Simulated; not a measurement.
# Br6Ge2Cu2, B3LYP: a self-consistent calculation at fixed positions

Program: an electronic-structure code (development build), plane waves with its own PAW datasets. The cell is a known structure type with other elements put in, then strained and with its atoms displaced. It was generated, and needn't be a real material.

## Input

Lengths are in Å, energies in eV and positions fractional. Keys for the starting density, mixing and convergence are left out.

```yaml
crystal:
  lattice:
    - [6.26836, -0.068663, 0.026529]
    - [-0.120967, 11.487086, 0.105807]
    - [0.016267, 0.036826, 4.123721]
  atoms:
    - { symbol: Br, position: [0.308611, 0.058033, 0.479225] }
    - { symbol: Br, position: [0.74033, 0.928152, 0.488672] }
    - { symbol: Br, position: [0.326917, 0.436027, 0.523434] }
    - { symbol: Br, position: [0.703178, 0.58871, 0.451259] }
    - { symbol: Ge, position: [0.043257, 0.254682, 0.525582] }
    - { symbol: Ge, position: [0.951994, 0.771389, 0.589438] }
    - { symbol: Br, position: [0.895112, 0.259168, 0.980154] }
    - { symbol: Br, position: [0.13934, 0.738956, 0.06685] }
    - { symbol: Cu, position: [0.501012, 0.995759, 0.024107] }
    - { symbol: Cu, position: [0.473678, 0.480783, 0.043294] }
kpoints:
  mp_grid: { grid: [2, 1, 3], shift: [0, 0, 0] }
magnetization:
  spin_polarized: false
scf:
  occupations: { method: fermi_dirac, width: 0.0134 }
hamiltonian:
  pseudopotentials: { kind: paw }
  xc: b3lyp
basis:
  ecutwfc: 420
```

## Result

The hybrid ran on the mesh above. Its free energy and density were then corrected to a 3×2×5 mesh, by adding the change that a BLYP run showed between the two meshes.

- Free energy: -38636.3797 eV per cell, -3863.6380 eV per atom (its zero depends on the PAW datasets)
- Valence electrons: 108
- k-points at the start of the run: 4
- Spin: not polarised

Electrons near each atom are the smooth valence density's integral over a sphere (radii in Å: Br 1.40, Ge 1.40, Cu 1.40). The spheres may overlap, only waves up to 11 Å⁻¹ are summed, and the values aren't ionic charges.

| Atom | Electrons |
|---|---|
| Br 1 | 6.14 |
| Br 2 | 6.22 |
| Br 3 | 6.24 |
| Br 4 | 6.15 |
| Ge 5 | 13.05 |
| Ge 6 | 12.96 |
| Br 7 | 6.43 |
| Br 8 | 6.24 |
| Cu 9 | 18.26 |
| Cu 10 | 18.49 |

Long-wave Fourier components of the smooth valence density, as its integral over the cell times exp(-iG·r), in electrons:

| h k l | d, Å | Re | Im |
|---|---|---|---|
| 0 1 0 | 11.484 | 1.10 | -0.34 |
| 1 0 0 | 6.267 | -9.77 | -2.60 |
| 0 2 0 | 5.742 | 13.3 | 8.45 |
| 1 -1 0 | 5.552 | 10.5 | 2.32 |
| 1 1 0 | 5.452 | -6.69 | 4.99 |
| 1 -2 0 | 4.280 | -62.6 | -2.45 |
| 1 2 0 | 4.189 | -62.9 | -3.90 |
| 0 0 1 | 4.123 | 2.39 | -2.07 |
| 0 1 1 | 3.903 | -2.73 | 1.44 |
| 0 1 -1 | 3.858 | 0.08 | -3.30 |
| 0 3 0 | 3.828 | 0.99 | -2.95 |
| 1 0 1 | 3.458 | -40.9 | 9.96 |
| 1 0 -1 | 3.431 | -36.9 | -15.8 |
| 0 2 1 | 3.378 | 30.6 | -11.3 |

This state isn't known to be the ground state.
